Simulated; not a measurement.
# Sn4Pd4Gd4, PBE: a self-consistent calculation at fixed positions

Program: an electronic-structure code (development build), plane waves with its own PAW datasets. The cell is strained, with displaced atoms. It was generated, and needn't be a real material.

## Input

Lengths are in Å, energies in eV and positions fractional. Keys for the starting density, mixing and convergence are left out.

```yaml
crystal:
  lattice:
    - [7.125105, -0.174173, -0.127479]
    - [-0.110641, 4.926118, 0.014721]
    - [-0.139271, 0.025318, 8.123808]
  atoms:
    - { symbol: Sn, position: [0.264659, 0.174852, 0.409571] }
    - { symbol: Sn, position: [0.180947, 0.715171, 0.91601] }
    - { symbol: Sn, position: [0.771291, 0.321893, 0.085285] }
    - { symbol: Sn, position: [0.660172, 0.755569, 0.582976] }
    - { symbol: Pd, position: [0.170249, 0.251367, 0.109082] }
    - { symbol: Pd, position: [0.303377, 0.728699, 0.592653] }
    - { symbol: Pd, position: [0.722931, 0.278307, 0.445891] }
    - { symbol: Pd, position: [0.805297, 0.764884, 0.966461] }
    - { symbol: Gd, position: [0.019123, 0.297128, 0.703917] }
    - { symbol: Gd, position: [0.522918, 0.758745, 0.197044] }
    - { symbol: Gd, position: [0.45337, 0.239893, 0.799485] }
    - { symbol: Gd, position: [0.030267, 0.723425, 0.283798] }
kpoints:
  mp_grid: { grid: [3, 4, 3], shift: [0.0, 0.0, 0.5] }
magnetization:
  spin_polarized: false
scf:
  occupations: { method: fermi_dirac }
  lower_state_search: "off"
hamiltonian:
  pseudopotentials: { kind: paw }
  xc: pbe
basis:
  ecutwfc: 420
```

## Result

- Free energy: -89296.9323 eV per cell, -7441.4110 eV per atom (its zero depends on the PAW datasets)
- Energy extrapolated to zero smearing: -89295.2241 eV per cell
- Valence electrons: 200
- k-points at the start of the run: 19
- Spin: not polarised

Electrons near each atom are the smooth valence density's integral over a sphere (radii in Å: Sn 1.40, Pd 1.40, Gd 1.40). The spheres may overlap, only waves up to 11 Å⁻¹ are summed, and the values aren't ionic charges.

| Atom | Electrons |
|---|---|
| Sn 1 | 12.42 |
| Sn 2 | 12.42 |
| Sn 3 | 12.48 |
| Sn 4 | 12.32 |
| Pd 5 | 17.33 |
| Pd 6 | 17.39 |
| Pd 7 | 17.23 |
| Pd 8 | 17.42 |
| Gd 9 | 15.89 |
| Gd 10 | 15.85 |
| Gd 11 | 15.82 |
| Gd 12 | 15.91 |

Long-wave Fourier components of the smooth valence density, as its integral over the cell times exp(-iG·r), in electrons:

| h k l | d, Å | Re | Im |
|---|---|---|---|
| 0 0 1 | 8.120 | 1.98 | -4.32 |
| 1 0 0 | 7.116 | 4.90 | -6.39 |
| 1 0 -1 | 5.447 | 6.59 | 10.3 |
| 1 0 1 | 5.262 | 19.7 | -2.17 |
| 0 1 0 | 4.922 | -10.2 | 2.53 |
| 0 1 1 | 4.218 | 2.58 | 2.53 |
| 0 1 -1 | 4.200 | -8.29 | 7.51 |
| 1 -1 0 | 4.139 | -5.23 | 0.75 |
| 0 0 2 | 4.060 | 7.93 | -14.0 |
| 1 1 0 | 3.962 | -10.8 | -11.2 |
| 1 -1 -1 | 3.725 | 22.9 | -0.60 |
| 1 -1 1 | 3.652 | 10.9 | -8.15 |
| 1 1 -1 | 3.583 | -8.80 | 9.43 |
| 1 0 -2 | 3.580 | 1.39 | 16.2 |

This state isn't known to be the ground state.
